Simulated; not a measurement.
# Nb6Rh6, PBEsol with spin-orbit coupling: a self-consistent calculation at fixed positions

Program: an electronic-structure code (development build), plane waves with its own PAW datasets. The cell is a known structure type with other elements put in, at an estimated volume. It was generated, and needn't be a real material.

## Input

Lengths are in Å, energies in eV and positions fractional. Keys for the starting density, mixing and convergence are left out.

```yaml
crystal:
  lattice:
    - [13.498453, 0.0, 0.0]
    - [0.0, 2.796327, 0.0]
    - [0.0, 0.0, 4.745851]
  atoms:
    - { symbol: Nb, position: [0.25, 0.0, 0.04] }
    - { symbol: Nb, position: [0.75, 0.0, 0.96] }
    - { symbol: Nb, position: [0.917, 0.0, 0.32] }
    - { symbol: Nb, position: [0.583, 0.0, 0.32] }
    - { symbol: Nb, position: [0.417, 0.0, 0.68] }
    - { symbol: Nb, position: [0.083, 0.0, 0.68] }
    - { symbol: Rh, position: [0.917, 0.5, 0.82] }
    - { symbol: Rh, position: [0.583, 0.5, 0.82] }
    - { symbol: Rh, position: [0.417, 0.5, 0.18] }
    - { symbol: Rh, position: [0.083, 0.5, 0.18] }
    - { symbol: Rh, position: [0.25, 0.5, 0.54] }
    - { symbol: Rh, position: [0.75, 0.5, 0.46] }
kpoints:
  mp_grid: { grid: [2, 6, 4], shift: [0.0, 0.5, 0.0] }
magnetization:
  noncollinear: true
  spin_orbit: true
scf:
  occupations: { method: fermi_dirac }
hamiltonian:
  pseudopotentials: { kind: paw_fr }
  xc: pbesol
basis:
  ecutwfc: 420
```

## Result

- Free energy: -65026.7685 eV per cell, -5418.8974 eV per atom (its zero depends on the PAW datasets)
- Energy extrapolated to zero smearing: -65026.6005 eV per cell
- Valence electrons: 180
- k-points at the start of the run: 18
- Spin: spinor wavefunctions, with every site's spin moment under 0.01 μB

Electrons near each atom are the smooth valence density's integral over a sphere (radii in Å: Nb 1.40, Rh 1.40). The spheres may overlap, only waves up to 11 Å⁻¹ are summed, and the values aren't ionic charges.

| Atom | Electrons |
|---|---|
| Nb 1 | 11.62 |
| Nb 2 | 11.62 |
| Nb 3 | 11.63 |
| Nb 4 | 11.63 |
| Nb 5 | 11.63 |
| Nb 6 | 11.63 |
| Rh 7 | 16.59 |
| Rh 8 | 16.59 |
| Rh 9 | 16.59 |
| Rh 10 | 16.59 |
| Rh 11 | 16.58 |
| Rh 12 | 16.58 |

Long-wave Fourier components of the smooth valence density, as its integral over the cell times exp(-iG·r), in electrons:

| h k l | d, Å | Re | Im |
|---|---|---|---|
| 2 0 0 | 6.749 | 0.38 | 0.00 |
| 0 0 1 | 4.746 | -1.00 | 0.00 |
| 1 0 1 | 4.477 | -5.40 | 0.00 |
| 1 0 -1 | 4.477 | 5.40 | 0.00 |
| 2 0 1 | 3.882 | 11.5 | 0.00 |
| 2 0 -1 | 3.882 | 11.5 | 0.00 |
| 4 0 0 | 3.375 | 0.56 | 0.00 |
| 3 0 1 | 3.265 | -16.5 | 0.00 |
| 3 0 -1 | 3.265 | 16.5 | 0.00 |
| 0 1 0 | 2.796 | -22.9 | 0.00 |
| 4 0 1 | 2.750 | -10.5 | 0.00 |
| 4 0 -1 | 2.750 | -10.5 | 0.00 |
| 2 1 0 | 2.583 | -0.05 | 0.00 |
| 2 -1 0 | 2.583 | -0.05 | 0.00 |

This state isn't known to be the ground state.
